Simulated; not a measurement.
# TaAgN2, r2SCAN: a self-consistent calculation at fixed positions

Program: an electronic-structure code (development build), plane waves with its own PAW datasets. The cell is a known structure type with other elements put in, then strained and with its atoms displaced. It was generated, and needn't be a real material.

## Input

Lengths are in Å, energies in eV and positions fractional. Keys for the starting density, mixing and convergence are left out.

```yaml
crystal:
  lattice:
    - [3.307389, 0.017288, -0.007374]
    - [-1.638722, 2.751701, 0.045242]
    - [-0.023648, -1.751287, 6.066994]
  atoms:
    - { symbol: Ta, position: [0.521199, 0.029472, 0.4859] }
    - { symbol: Ag, position: [0.988161, 0.955519, 0.004221] }
    - { symbol: "N", position: [0.102115, 0.200155, 0.34334] }
    - { symbol: "N", position: [0.894533, 0.768071, 0.642881] }
kpoints:
  mp_grid: { grid: [6, 7, 3], shift: [0.0, 0.5, 0.0] }
magnetization:
  spin_polarized: false
scf:
  occupations: { method: fermi_dirac, width: 0.1096 }
  lower_state_search: "off"
hamiltonian:
  pseudopotentials: { kind: paw }
  xc: r2scan
basis:
  ecutwfc: 500
```

## Result

- Free energy: -18319.8535 eV per cell, -4579.9634 eV per atom (its zero depends on the PAW datasets)
- Energy extrapolated to zero smearing: -18319.8534 eV per cell
- Valence electrons: 42
- k-points at the start of the run: 64
- Spin: not polarised

Electrons near each atom are the smooth valence density's integral over a sphere (radii in Å: Ta 1.40, Ag 1.40, N 1.02). The spheres may overlap, only waves up to 11 Å⁻¹ are summed, and the values aren't ionic charges.

| Atom | Electrons |
|---|---|
| Ta 1 | 11.66 |
| Ag 2 | 18.10 |
| N 3 | 5.16 |
| N 4 | 5.05 |

Long-wave Fourier components of the smooth valence density, as its integral over the cell times exp(-iG·r), in electrons:

| h k l | d, Å | Re | Im |
|---|---|---|---|
| 0 0 1 | 6.093 | 0.97 | -1.60 |
| 0 0 2 | 3.046 | 17.1 | 0.29 |
| 1 0 0 | 2.821 | 11.4 | 1.75 |
| 1 -1 0 | 2.799 | 10.8 | -3.20 |
| 0 1 -1 | 2.716 | 9.90 | 5.35 |
| 1 0 -1 | 2.712 | 17.3 | -0.07 |
| 1 -1 1 | 2.683 | 17.2 | -1.89 |
| 0 1 0 | 2.663 | 17.8 | 2.24 |
| 1 0 1 | 2.431 | 10.0 | -0.04 |
| 1 -1 -1 | 2.423 | 9.80 | -1.30 |
| 0 1 -2 | 2.332 | 8.54 | 1.57 |
| 1 0 -2 | 2.236 | 1.33 | 2.86 |
| 0 1 1 | 2.235 | 0.50 | 2.15 |
| 1 -1 2 | 2.214 | 0.87 | -3.39 |

This state isn't known to be the ground state.
